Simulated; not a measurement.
# DyRu2Si2, PBE: a self-consistent calculation at fixed positions

Program: an electronic-structure code (development build), plane waves with its own PAW datasets. The cell is strained, with displaced atoms. It was generated, and needn't be a real material.

## Input

Lengths are in Å, energies in eV and positions fractional. Keys for the starting density, mixing and convergence are left out.

```yaml
crystal:
  lattice:
    - [0.012133, 4.055437, -0.000815]
    - [4.059973, 0.012133, 0.012955]
    - [2.021314, 2.034712, -4.588328]
  atoms:
    - { symbol: Dy, position: [0.972541, 0.041359, 0.993598] }
    - { symbol: Ru, position: [0.77713, 0.211879, 0.533734] }
    - { symbol: Ru, position: [0.197088, 0.770701, 0.464494] }
    - { symbol: Si, position: [0.378381, 0.310772, 0.274473] }
    - { symbol: Si, position: [0.574682, 0.651856, 0.693291] }
kpoints:
  mp_grid: { grid: [5, 5, 4], shift: [0.0, 0.0, 0.0] }
magnetization:
  spin_polarized: false
scf:
  occupations: { method: fermi_dirac }
  lower_state_search: "off"
hamiltonian:
  pseudopotentials: { kind: paw }
  xc: pbe
basis:
  ecutwfc: 420
```

## Result

- Free energy: -23631.6816 eV per cell, -4726.3363 eV per atom (its zero depends on the PAW datasets)
- Energy extrapolated to zero smearing: -23631.2945 eV per cell
- Valence electrons: 60
- k-points at the start of the run: 51
- Spin: not polarised

Electrons near each atom are the smooth valence density's integral over a sphere (radii in Å: Dy 1.40, Ru 1.40, Si 1.40). The spheres may overlap, only waves up to 11 Å⁻¹ are summed, and the values aren't ionic charges.

| Atom | Electrons |
|---|---|
| Dy 1 | 18.07 |
| Ru 2 | 15.94 |
| Ru 3 | 16.01 |
| Si 4 | 4.53 |
| Si 5 | 4.49 |

Long-wave Fourier components of the smooth valence density, as its integral over the cell times exp(-iG·r), in electrons:

| h k l | d, Å | Re | Im |
|---|---|---|---|
| 0 0 1 | 4.594 | -10.2 | 0.39 |
| 0 1 0 | 3.722 | 16.6 | -3.73 |
| 1 0 1 | 3.711 | 2.59 | 1.86 |
| 1 0 0 | 3.709 | 17.1 | 2.52 |
| 0 1 1 | 3.705 | 12.4 | -3.71 |
| 1 1 1 | 2.878 | -3.72 | -2.37 |
| 1 -1 0 | 2.861 | -4.02 | 4.75 |
| 0 1 -1 | 2.453 | 5.17 | -3.43 |
| 1 0 2 | 2.445 | 21.1 | 3.93 |
| 1 0 -1 | 2.444 | 10.9 | 1.43 |
| 1 1 0 | 2.443 | 25.8 | 1.06 |
| 0 1 2 | 2.438 | 7.54 | -1.86 |
| 1 1 2 | 2.434 | 23.8 | 1.70 |
| 1 -1 1 | 2.434 | 21.1 | 5.18 |

This state isn't known to be the ground state.
